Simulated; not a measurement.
# Hf2Si2H8, PBE: a self-consistent calculation at fixed positions

Program: an electronic-structure code (development build), plane waves with its own PAW datasets. The cell is a known structure type with other elements put in, then strained and with its atoms displaced. It was generated, and needn't be a real material.

## Input

Lengths are in Å, energies in eV and positions fractional. Keys for the starting density, mixing and convergence are left out.

```yaml
crystal:
  lattice:
    - [-3.349309, 3.344683, 3.028313]
    - [3.348502, -3.344618, 3.02735]
    - [3.35119, 3.346499, -3.028241]
  atoms:
    - { symbol: Hf, position: [0.891786, 0.125072, 0.741469] }
    - { symbol: Hf, position: [0.139393, 0.848946, 0.238237] }
    - { symbol: Si, position: [0.366299, 0.633033, 0.751549] }
    - { symbol: Si, position: [0.612914, 0.355702, 0.254756] }
    - { symbol: H, position: [0.272103, 0.174981, 0.081412] }
    - { symbol: H, position: [0.236898, 0.652317, 0.942506] }
    - { symbol: H, position: [0.63703, 0.177903, 0.448527] }
    - { symbol: H, position: [0.254524, 0.271217, 0.586927] }
    - { symbol: H, position: [0.744668, 0.850433, 0.947037] }
    - { symbol: H, position: [0.791471, 0.701214, 0.444294] }
    - { symbol: H, position: [0.36826, 0.810867, 0.572355] }
    - { symbol: H, position: [0.78708, 0.363196, 0.043592] }
kpoints:
  mp_grid: { grid: [4, 4, 4], shift: [0.5, 0.5, 0.5] }
magnetization:
  spin_polarized: false
scf:
  occupations: { method: cold, width: 0.1062 }
  lower_state_search: "off"
hamiltonian:
  pseudopotentials: { kind: paw }
  xc: pbe
basis:
  ecutwfc: 420
```

## Result

- Free energy: -32835.6494 eV per cell, -2736.3041 eV per atom (its zero depends on the PAW datasets)
- Energy extrapolated to zero smearing: -32835.6517 eV per cell
- Valence electrons: 68
- k-points at the start of the run: 32
- Spin: not polarised

Electrons near each atom are the smooth valence density's integral over a sphere (radii in Å: Hf 1.40, Si 1.40, H 0.66). The spheres may overlap, only waves up to 11 Å⁻¹ are summed, and the values aren't ionic charges.

| Atom | Electrons |
|---|---|
| Hf 1 | 23.80 |
| Hf 2 | 23.82 |
| Si 3 | 3.63 |
| Si 4 | 3.57 |
| H 5 | 0.72 |
| H 6 | 0.76 |
| H 7 | 0.69 |
| H 8 | 0.64 |
| H 9 | 0.66 |
| H 10 | 0.69 |
| H 11 | 0.70 |
| H 12 | 0.65 |

Long-wave Fourier components of the smooth valence density, as its integral over the cell times exp(-iG·r), in electrons:

| h k l | d, Å | Re | Im |
|---|---|---|---|
| 0 0 1 | 4.736 | 0.43 | 0.20 |
| 1 -1 0 | 4.733 | -3.72 | 0.37 |
| 1 0 -1 | 4.493 | 26.5 | -5.00 |
| 0 1 0 | 4.492 | 24.6 | 2.08 |
| 1 0 0 | 4.490 | 26.1 | -3.21 |
| 0 1 -1 | 4.490 | -28.2 | -0.36 |
| 1 -1 -1 | 3.350 | 39.2 | -8.33 |
| 1 -1 1 | 3.346 | -40.2 | 4.52 |
| 1 1 -1 | 3.028 | -2.31 | 0.00 |
| 1 0 -2 | 2.686 | -19.4 | 5.34 |
| 0 1 1 | 2.685 | 22.3 | 3.49 |
| 2 -1 -1 | 2.685 | 17.4 | -6.94 |
| 1 -2 0 | 2.684 | -22.3 | 6.99 |
| 0 1 -2 | 2.684 | -18.8 | 1.34 |

This state isn't known to be the ground state.
